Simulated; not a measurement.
# Mg2Sb4, HSE06: a self-consistent calculation at fixed positions

Program: an electronic-structure code (development build), plane waves with its own PAW datasets. The cell is a known structure type with other elements put in, at an estimated volume. It was generated, and needn't be a real material.

## Input

Lengths are in Å, energies in eV and positions fractional. Keys for the starting density, mixing and convergence are left out.

```yaml
crystal:
  lattice:
    - [4.954763, 0.0, 0.0]
    - [-2.477381, 4.290952, 0.0]
    - [0.0, 0.0, 7.965497]
  atoms:
    - { symbol: Mg, position: [0.0, 0.0, 0.25] }
    - { symbol: Mg, position: [0.0, 0.0, 0.75] }
    - { symbol: Sb, position: [0.3333, 0.6667, 0.45] }
    - { symbol: Sb, position: [0.6666, 0.3333, 0.95] }
    - { symbol: Sb, position: [0.3333, 0.6667, 0.05] }
    - { symbol: Sb, position: [0.6667, 0.3334, 0.55] }
kpoints:
  mp_grid: { grid: [3, 3, 1], shift: [0, 0, 0] }
magnetization:
  spin_polarized: false
scf:
  occupations: { method: fermi_dirac }
hamiltonian:
  pseudopotentials: { kind: paw }
  xc: hse06
basis:
  ecutwfc: 420
```

## Result

The hybrid ran on the mesh above. Its free energy and density were then corrected to a 4×4×3 mesh, by adding the change that a PBE run showed between the two meshes.

- Free energy: -29801.5994 eV per cell, -4966.9332 eV per atom (its zero depends on the PAW datasets)
- Valence electrons: 80
- k-points at the start of the run: 4
- Spin: not polarised

Electrons near each atom are the smooth valence density's integral over a sphere (radii in Å: Mg 1.40, Sb 1.40). The spheres may overlap, only waves up to 11 Å⁻¹ are summed, and the values aren't ionic charges.

| Atom | Electrons |
|---|---|
| Mg 1 | 8.71 |
| Mg 2 | 8.71 |
| Sb 3 | 13.05 |
| Sb 4 | 13.05 |
| Sb 5 | 13.05 |
| Sb 6 | 13.05 |

Long-wave Fourier components of the smooth valence density, as its integral over the cell times exp(-iG·r), in electrons:

| h k l | d, Å | Re | Im |
|---|---|---|---|
| 0 1 0 | 4.291 | -6.34 | 0.00 |
| 1 0 0 | 4.291 | -6.34 | 0.00 |
| 1 -1 0 | 4.291 | -6.35 | -0.01 |
| 0 0 2 | 3.983 | 19.1 | 0.00 |
| 0 1 1 | 3.778 | 11.2 | 0.00 |
| 0 1 -1 | 3.778 | -11.2 | 0.00 |
| 1 0 1 | 3.778 | -11.2 | 0.00 |
| 1 0 -1 | 3.778 | 11.2 | 0.00 |
| 1 -1 1 | 3.778 | 11.2 | 0.00 |
| 1 -1 -1 | 3.778 | -11.2 | 0.00 |
| 0 1 2 | 2.919 | -27.8 | 0.00 |
| 0 1 -2 | 2.919 | -27.8 | 0.00 |
| 1 0 2 | 2.919 | -27.8 | 0.00 |
| 1 0 -2 | 2.919 | -27.8 | 0.00 |

This state isn't known to be the ground state.
